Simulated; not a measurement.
# B3N6LiSr4, a composed functional: a self-consistent calculation at fixed positions

Program: an electronic-structure code (development build), plane waves with its own PAW datasets. The cell is a known structure type with other elements put in, at an estimated volume, with no exact symmetry. It was generated, and needn't be a real material.

## Input

Lengths are in Å, energies in eV and positions fractional. Keys for the starting density, mixing and convergence are left out.

```yaml
crystal:
  lattice:
    - [-3.77265664, 3.79077137, 3.87934674]
    - [4.03017518, -3.74757071, 4.09366361]
    - [3.80898769, 3.78390177, -3.83614608]
  atoms:
    - { symbol: B, position: [0.973476, 0.492377, 0.48073] }
    - { symbol: B, position: [0.497455, 0.998167, 0.485039] }
    - { symbol: B, position: [0.509803, 0.49562, 0.001661] }
    - { symbol: "N", position: [0.019162, 0.340449, 0.338375] }
    - { symbol: "N", position: [0.308142, 0.99431, 0.321343] }
    - { symbol: "N", position: [0.977996, 0.656835, 0.67664] }
    - { symbol: "N", position: [0.690452, 0.04143, 0.721832] }
    - { symbol: "N", position: [0.334707, 0.323202, 0.992879] }
    - { symbol: "N", position: [0.691379, 0.66607, 0.981792] }
    - { symbol: Li, position: [0.997357, 0.993883, 0.005223] }
    - { symbol: Sr, position: [0.51502, 0.493969, 0.49428] }
    - { symbol: Sr, position: [0.493153, 0.005764, 0.996113] }
    - { symbol: Sr, position: [0.997522, 0.997056, 0.520776] }
    - { symbol: Sr, position: [0.006524, 0.497354, 0.994072] }
kpoints:
  mp_grid: { grid: [3, 3, 4], shift: [0.0, 0.0, 0.5] }
magnetization:
  spin_polarized: false
scf:
  occupations: { method: fermi_dirac, width: 0.0812 }
  lower_state_search: "off"
hamiltonian:
  pseudopotentials: { kind: paw }
  xc: { exchange: { b88: 0.69, pbe: 0.31 }, correlation: lyp }
basis:
  ecutwfc: 420
```

## Result

- Free energy: -17209.5832 eV per cell, -1229.2559 eV per atom (its zero depends on the PAW datasets)
- Energy extrapolated to zero smearing: -17209.5832 eV per cell
- Valence electrons: 82
- k-points at the start of the run: 18
- Spin: not polarised

Electrons near each atom are the smooth valence density's integral over a sphere (radii in Å: B 1.15, N 1.02, Li 1.40, Sr 1.40). The spheres may overlap, only waves up to 11 Å⁻¹ are summed, and the values aren't ionic charges.

| Atom | Electrons |
|---|---|
| B 1 | 4.20 |
| B 2 | 3.96 |
| B 3 | 3.92 |
| N 4 | 5.02 |
| N 5 | 5.05 |
| N 6 | 5.01 |
| N 7 | 4.87 |
| N 8 | 5.06 |
| N 9 | 4.88 |
| Li 10 | 2.53 |
| Sr 11 | 8.03 |
| Sr 12 | 8.02 |
| Sr 13 | 8.00 |
| Sr 14 | 8.05 |

Long-wave Fourier components of the smooth valence density, as its integral over the cell times exp(-iG·r), in electrons:

| h k l | d, Å | Re | Im |
|---|---|---|---|
| 0 1 0 | 5.771 | -0.23 | -1.85 |
| 1 0 0 | 5.516 | 2.12 | 1.18 |
| 0 0 1 | 5.467 | 2.28 | 1.98 |
| 0 1 -1 | 5.458 | 1.32 | -0.66 |
| 1 -1 0 | 5.419 | 0.80 | -3.31 |
| 1 0 -1 | 5.408 | 2.33 | -1.03 |
| 1 1 -1 | 3.980 | -5.26 | 1.68 |
| 1 -1 -1 | 3.913 | -5.26 | 0.40 |
| 1 -1 1 | 3.787 | -5.41 | 0.56 |
| 1 1 0 | 3.302 | -10.8 | 0.06 |
| 0 1 1 | 3.272 | -8.16 | 0.64 |
| 0 2 -1 | 3.267 | -12.9 | -0.92 |
| 1 -2 0 | 3.239 | -11.8 | -0.51 |
| 1 0 1 | 3.187 | -13.2 | 0.66 |

This state isn't known to be the ground state.
